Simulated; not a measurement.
# CdY, r2SCAN with spin-orbit coupling: a self-consistent calculation at fixed positions

Program: an electronic-structure code (development build), plane waves with its own PAW datasets. The cell is a known structure type with other elements put in, at an estimated volume. It was generated, and needn't be a real material.

## Input

Lengths are in Å, energies in eV and positions fractional. Keys for the starting density, mixing and convergence are left out.

```yaml
crystal:
  lattice:
    - [0.0, 2.981051, 2.981051]
    - [2.981051, 0.0, 2.981051]
    - [2.981051, 2.981051, 0.0]
  atoms:
    - { symbol: Cd, position: [0.0, 0.0, 0.0] }
    - { symbol: "Y", position: [0.5, 0.5, 0.5] }
kpoints:
  mp_grid: { grid: [5, 5, 5], shift: [0.0, 0.0, 0.0] }
magnetization:
  noncollinear: true
  spin_orbit: true
scf:
  occupations: { method: methfessel_paxton, width: 0.2798 }
hamiltonian:
  pseudopotentials: { kind: paw_fr }
  xc: r2scan
basis:
  ecutwfc: 500
```

## Result

- Free energy: -12115.1203 eV per cell, -6057.5602 eV per atom (its zero depends on the PAW datasets)
- Energy extrapolated to zero smearing: -12115.1210 eV per cell
- Valence electrons: 31
- k-points at the start of the run: 10
- Spin: spinor wavefunctions, with every site's spin moment under 0.01 μB

Electrons near each atom are the smooth valence density's integral over a sphere (radii in Å: Cd 1.40, Y 1.40). The spheres may overlap, only waves up to 11 Å⁻¹ are summed, and the values aren't ionic charges.

| Atom | Electrons |
|---|---|
| Cd 1 | 18.96 |
| Y 2 | 8.80 |

Long-wave Fourier components of the smooth valence density, as the integral over the cell of the density times exp(-iG·r), in electrons:

| h k l | d, Å | Re | Im |
|---|---|---|---|
| 0 0 1 | 3.442 | 8.66 | 0.00 |
| 0 1 0 | 3.442 | 8.66 | 0.00 |
| 1 0 0 | 3.442 | 8.66 | 0.00 |
| 1 1 1 | 3.442 | 8.66 | 0.00 |
| 0 1 1 | 2.981 | 18.4 | 0.00 |
| 1 0 1 | 2.981 | 18.4 | 0.00 |
| 1 1 0 | 2.981 | 18.4 | 0.00 |
| 0 1 -1 | 2.108 | 13.0 | 0.00 |
| 1 0 -1 | 2.108 | 13.0 | 0.00 |
| 1 1 2 | 2.108 | 13.0 | 0.00 |
| 1 -1 0 | 2.108 | 13.0 | 0.00 |
| 1 2 1 | 2.108 | 13.0 | 0.00 |
| 2 1 1 | 2.108 | 13.0 | 0.00 |
| 0 1 2 | 1.798 | 5.68 | 0.00 |

This state isn't known to be the ground state.
